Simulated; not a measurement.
# Ba2O6NaOs, PBE: a self-consistent calculation at fixed positions

Program: an electronic-structure code (development build), plane waves with its own PAW datasets. The cell is strained, with displaced atoms. It was generated, and needn't be a real material.

## Input

Lengths are in Å, energies in eV and positions fractional. Keys for the starting density, mixing and convergence are left out.

```yaml
crystal:
  lattice:
    - [0.009408, 4.081317, 3.997467]
    - [4.069047, -0.103586, 4.110462]
    - [3.994106, 4.119371, -0.028645]
  atoms:
    - { symbol: Ba, position: [0.268448, 0.239708, 0.245462] }
    - { symbol: Ba, position: [0.747521, 0.752262, 0.731967] }
    - { symbol: O, position: [0.76316, 0.238623, 0.24763] }
    - { symbol: O, position: [0.231119, 0.764787, 0.224635] }
    - { symbol: O, position: [0.196083, 0.811796, 0.763726] }
    - { symbol: O, position: [0.778843, 0.222709, 0.785365] }
    - { symbol: O, position: [0.238493, 0.240308, 0.73838] }
    - { symbol: O, position: [0.770997, 0.767441, 0.20317] }
    - { symbol: Na, position: [0.494091, 0.52478, 0.495494] }
    - { symbol: Os, position: [0.971818, 0.007317, 0.01075] }
kpoints:
  mp_grid: { grid: [4, 4, 4], shift: [0.5, 0.0, 0.5] }
magnetization:
  spin_polarized: false
scf:
  occupations: { method: fermi_dirac }
  lower_state_search: "off"
hamiltonian:
  pseudopotentials: { kind: paw }
  xc: pbe
basis:
  ecutwfc: 420
```

## Result

- Free energy: -28178.5145 eV per cell, -2817.8514 eV per atom (its zero depends on the PAW datasets)
- Energy extrapolated to zero smearing: -28178.4329 eV per cell
- Valence electrons: 81
- k-points at the start of the run: 32
- Spin: not polarised

Electrons near each atom are the smooth valence density's integral over a sphere (radii in Å: Ba 1.40, O 0.95, Na 1.40, Os 1.40). The spheres may overlap, only waves up to 11 Å⁻¹ are summed, and the values aren't ionic charges.

| Atom | Electrons |
|---|---|
| Ba 1 | 7.40 |
| Ba 2 | 7.39 |
| O 3 | 5.70 |
| O 4 | 5.67 |
| O 5 | 5.81 |
| O 6 | 5.84 |
| O 7 | 5.64 |
| O 8 | 5.78 |
| Na 9 | 8.80 |
| Os 10 | 16.59 |

Long-wave Fourier components of the smooth valence density, as the integral over the cell of the density times exp(-iG·r), in electrons:

| h k l | d, Å | Re | Im |
|---|---|---|---|
| 0 1 0 | 4.824 | 9.83 | 0.26 |
| 0 0 1 | 4.707 | 7.54 | -0.94 |
| 1 1 1 | 4.667 | 8.94 | 1.32 |
| 1 0 0 | 4.651 | 8.23 | 1.90 |
| 1 0 1 | 4.150 | 18.7 | 4.68 |
| 1 1 0 | 4.066 | 18.3 | 1.18 |
| 0 1 1 | 4.026 | 18.7 | 0.44 |
| 0 1 -1 | 2.955 | 13.5 | -1.20 |
| 1 -1 0 | 2.912 | 13.9 | 0.94 |
| 1 2 1 | 2.890 | 13.2 | 0.12 |
| 1 1 2 | 2.868 | 12.8 | 4.32 |
| 2 1 1 | 2.856 | 12.7 | 1.75 |
| 1 0 -1 | 2.832 | 12.7 | 1.76 |
| 1 -1 1 | 2.531 | 0.50 | 0.99 |

This state isn't known to be the ground state.
